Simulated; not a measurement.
# Se4Cm2, PBE: a self-consistent calculation at fixed positions

Program: an electronic-structure code (development build), plane waves with its own PAW datasets. The cell is strained, with displaced atoms. It was generated, and needn't be a real material.

## Input

Lengths are in Å, energies in eV and positions fractional. Keys for the starting density, mixing and convergence are left out.

```yaml
crystal:
  lattice:
    - [4.13108, 0.006302, -0.000828]
    - [0.006302, 4.059045, 0.012791]
    - [-0.001691, 0.026134, 8.29817]
  atoms:
    - { symbol: Se, position: [0.044315, 0.019224, 0.99397] }
    - { symbol: Se, position: [0.49723, 0.483837, 0.004101] }
    - { symbol: Se, position: [0.482705, 0.997038, 0.604158] }
    - { symbol: Se, position: [0.965662, 0.490192, 0.377041] }
    - { symbol: Cm, position: [0.503017, 0.048422, 0.27057] }
    - { symbol: Cm, position: [0.985182, 0.499914, 0.731636] }
kpoints:
  mp_grid: { grid: [4, 5, 2], shift: [0.0, 0.5, 0.0] }
magnetization:
  spin_polarized: false
scf:
  occupations: { method: fermi_dirac }
  lower_state_search: "off"
hamiltonian:
  pseudopotentials: { kind: paw }
  xc: pbe
basis:
  ecutwfc: 420
```

## Result

- Free energy: -54263.9483 eV per cell, -9043.9914 eV per atom (its zero depends on the PAW datasets)
- Energy extrapolated to zero smearing: -54263.3127 eV per cell
- Valence electrons: 100
- k-points at the start of the run: 22
- Spin: not polarised

Electrons near each atom are the smooth valence density's integral over a sphere (radii in Å: Se 1.40, Cm 1.40). The spheres may overlap, only waves up to 11 Å⁻¹ are summed, and the values aren't ionic charges.

| Atom | Electrons |
|---|---|
| Se 1 | 14.99 |
| Se 2 | 14.99 |
| Se 3 | 15.04 |
| Se 4 | 15.07 |
| Cm 5 | 15.51 |
| Cm 6 | 15.45 |

Long-wave Fourier components of the smooth valence density, as its integral over the cell times exp(-iG·r), in electrons:

| h k l | d, Å | Re | Im |
|---|---|---|---|
| 0 0 1 | 8.298 | 3.34 | -1.15 |
| 0 0 2 | 4.149 | 4.95 | 1.09 |
| 1 0 0 | 4.131 | -0.77 | -0.96 |
| 0 1 0 | 4.059 | -0.57 | -7.11 |
| 1 0 -1 | 3.699 | -1.13 | -12.4 |
| 1 0 1 | 3.697 | 2.74 | 3.32 |
| 0 1 1 | 3.655 | -5.16 | -7.39 |
| 0 1 -1 | 3.637 | 2.97 | 3.58 |
| 1 0 -2 | 2.928 | 0.14 | -22.0 |
| 1 0 2 | 2.927 | -6.03 | 13.3 |
| 0 1 2 | 2.911 | 4.56 | -14.8 |
| 1 1 0 | 2.900 | -18.5 | -5.07 |
| 0 1 -2 | 2.892 | 1.32 | 15.6 |
| 1 -1 0 | 2.891 | -18.2 | -8.63 |

This state isn't known to be the ground state.
